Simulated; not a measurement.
# CsP3Zn4, PBEsol: a self-consistent calculation at fixed positions

Program: an electronic-structure code (development build), plane waves with its own PAW datasets. The cell is disordered. It was generated, and needn't be a real material.

## Input

Lengths are in Å, energies in eV and positions fractional. Keys for the starting density, mixing and convergence are left out.

```yaml
crystal:
  lattice:
    - [6.466982, -0.35087, -0.483857]
    - [0.151908, 5.514129, -0.142863]
    - [-0.321842, 1.243559, 5.080458]
  atoms:
    - { symbol: Cs, position: [0.95536, 0.333065, 0.599242] }
    - { symbol: P, position: [0.344691, 0.078634, 0.420462] }
    - { symbol: P, position: [0.290745, 0.724023, 0.741869] }
    - { symbol: P, position: [0.424793, 0.98761, 0.027579] }
    - { symbol: Zn, position: [0.650774, 0.849355, 0.734344] }
    - { symbol: Zn, position: [0.012702, 0.724038, 0.016896] }
    - { symbol: Zn, position: [0.776125, 0.898443, 0.278284] }
    - { symbol: Zn, position: [0.416055, 0.515273, 0.210435] }
kpoints:
  mp_grid: { grid: [3, 4, 4], shift: [0.5, 0.0, 0.5] }
magnetization:
  spin_polarized: false
scf:
  occupations: { method: fermi_dirac }
  lower_state_search: "off"
hamiltonian:
  pseudopotentials: { kind: paw }
  xc: pbesol
basis:
  ecutwfc: 420
```

## Result

- Free energy: -20927.1791 eV per cell, -2615.8974 eV per atom (its zero depends on the PAW datasets)
- Energy extrapolated to zero smearing: -20927.1275 eV per cell
- Valence electrons: 72
- k-points at the start of the run: 24
- Spin: not polarised

Electrons near each atom are the smooth valence density's integral over a sphere (radii in Å: Cs 1.40, P 1.39, Zn 1.40). The spheres may overlap, only waves up to 11 Å⁻¹ are summed, and the values aren't ionic charges.

| Atom | Electrons |
|---|---|
| Cs 1 | 6.73 |
| P 2 | 4.45 |
| P 3 | 4.61 |
| P 4 | 4.56 |
| Zn 5 | 11.36 |
| Zn 6 | 11.19 |
| Zn 7 | 11.20 |
| Zn 8 | 11.16 |

Long-wave Fourier components of the smooth valence density, as its integral over the cell times exp(-iG·r), in electrons:

| h k l | d, Å | Re | Im |
|---|---|---|---|
| 1 0 0 | 6.425 | -3.35 | 6.17 |
| 0 1 0 | 5.394 | 5.59 | 23.1 |
| 0 0 1 | 5.069 | 5.35 | -6.36 |
| 1 0 -1 | 4.292 | 5.48 | -7.89 |
| 0 1 1 | 4.153 | -4.59 | 16.6 |
| 1 1 0 | 4.144 | -9.55 | 14.8 |
| 1 -1 0 | 4.119 | 6.73 | 12.7 |
| 1 0 1 | 3.727 | 0.63 | -1.72 |
| 1 -1 -1 | 3.683 | 0.82 | 3.43 |
| 0 1 -1 | 3.360 | -2.57 | 6.73 |
| 1 1 1 | 3.320 | 17.1 | 1.21 |
| 2 0 0 | 3.212 | 3.46 | 6.95 |
| 1 1 -1 | 3.107 | -10.1 | 19.9 |
| 2 0 -1 | 2.910 | -6.12 | -0.78 |

This state isn't known to be the ground state.
